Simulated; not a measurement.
# O2Pd2Pt6Lu2, r2SCAN: a self-consistent calculation at fixed positions

Program: an electronic-structure code (development build), plane waves with its own PAW datasets. The cell is a stack of two films. It was generated, and needn't be a real material.

## Input

Lengths are in Å, energies in eV and positions fractional. Keys for the starting density, mixing and convergence are left out.

```yaml
crystal:
  lattice:
    - [5.693627, -0.013278, 0.013579]
    - [0.008502, -3.61032, -0.003921]
    - [0.023859, 0.010759, 9.834326]
  atoms:
    - { symbol: O, position: [0.58285, 0.270212, 0.209827] }
    - { symbol: O, position: [0.0991, 0.233719, 0.201579] }
    - { symbol: Pd, position: [0.359199, 0.303373, 0.064375] }
    - { symbol: Pd, position: [0.853753, 0.774681, 0.179251] }
    - { symbol: Pt, position: [0.270074, 0.741572, 0.563378] }
    - { symbol: Pt, position: [0.731191, 0.722841, 0.893159] }
    - { symbol: Pt, position: [0.521624, 0.299264, 0.364498] }
    - { symbol: Pt, position: [0.001421, 0.276839, 0.72419] }
    - { symbol: Pt, position: [0.017651, 0.22253, 0.35428] }
    - { symbol: Pt, position: [0.507083, 0.246805, 0.705364] }
    - { symbol: Lu, position: [0.741774, 0.728511, 0.527322] }
    - { symbol: Lu, position: [0.253909, 0.781791, 0.859889] }
kpoints:
  mp_grid: { grid: [3, 5, 2], shift: [0.5, 0.0, 0.5] }
magnetization:
  spin_polarized: false
scf:
  occupations: { method: fermi_dirac }
  lower_state_search: "off"
hamiltonian:
  pseudopotentials: { kind: paw }
  xc: r2scan
basis:
  ecutwfc: 500
```

## Result

- Free energy: -119809.8146 eV per cell, -9984.1512 eV per atom (its zero depends on the PAW datasets)
- Energy extrapolated to zero smearing: -119809.6750 eV per cell
- Valence electrons: 206
- k-points at the start of the run: 15
- Spin: not polarised

Electrons near each atom are the smooth valence density's integral over a sphere (radii in Å: O 0.95, Pd 1.40, Pt 1.40, Lu 1.40). The spheres may overlap, only waves up to 11 Å⁻¹ are summed, and the values aren't ionic charges.

| Atom | Electrons |
|---|---|
| O 1 | 6.20 |
| O 2 | 6.14 |
| Pd 3 | 17.53 |
| Pd 4 | 17.20 |
| Pt 5 | 17.05 |
| Pt 6 | 16.86 |
| Pt 7 | 18.21 |
| Pt 8 | 17.10 |
| Pt 9 | 18.14 |
| Pt 10 | 17.17 |
| Lu 11 | 23.15 |
| Lu 12 | 23.19 |

Long-wave Fourier components of the smooth valence density, as its integral over the cell times exp(-iG·r), in electrons:

| h k l | d, Å | Re | Im |
|---|---|---|---|
| 0 0 1 | 9.834 | -13.4 | 13.3 |
| 1 0 0 | 5.694 | -6.16 | 0.83 |
| 1 0 1 | 4.938 | 13.7 | -22.5 |
| 0 0 2 | 4.917 | -10.6 | 5.53 |
| 1 0 -1 | 4.917 | -16.1 | -8.87 |
| 1 0 2 | 3.730 | -12.0 | 3.37 |
| 1 0 -2 | 3.713 | -19.8 | 0.15 |
| 0 1 0 | 3.610 | -7.56 | 4.19 |
| 0 1 -1 | 3.392 | 28.0 | 3.24 |
| 0 1 1 | 3.387 | -23.6 | 3.58 |
| 0 0 3 | 3.278 | -20.7 | 7.09 |
| 1 1 0 | 3.055 | -9.84 | 6.32 |
| 1 -1 0 | 3.042 | 25.4 | -13.8 |
| 1 1 1 | 2.918 | 12.7 | 21.2 |

This state isn't known to be the ground state.
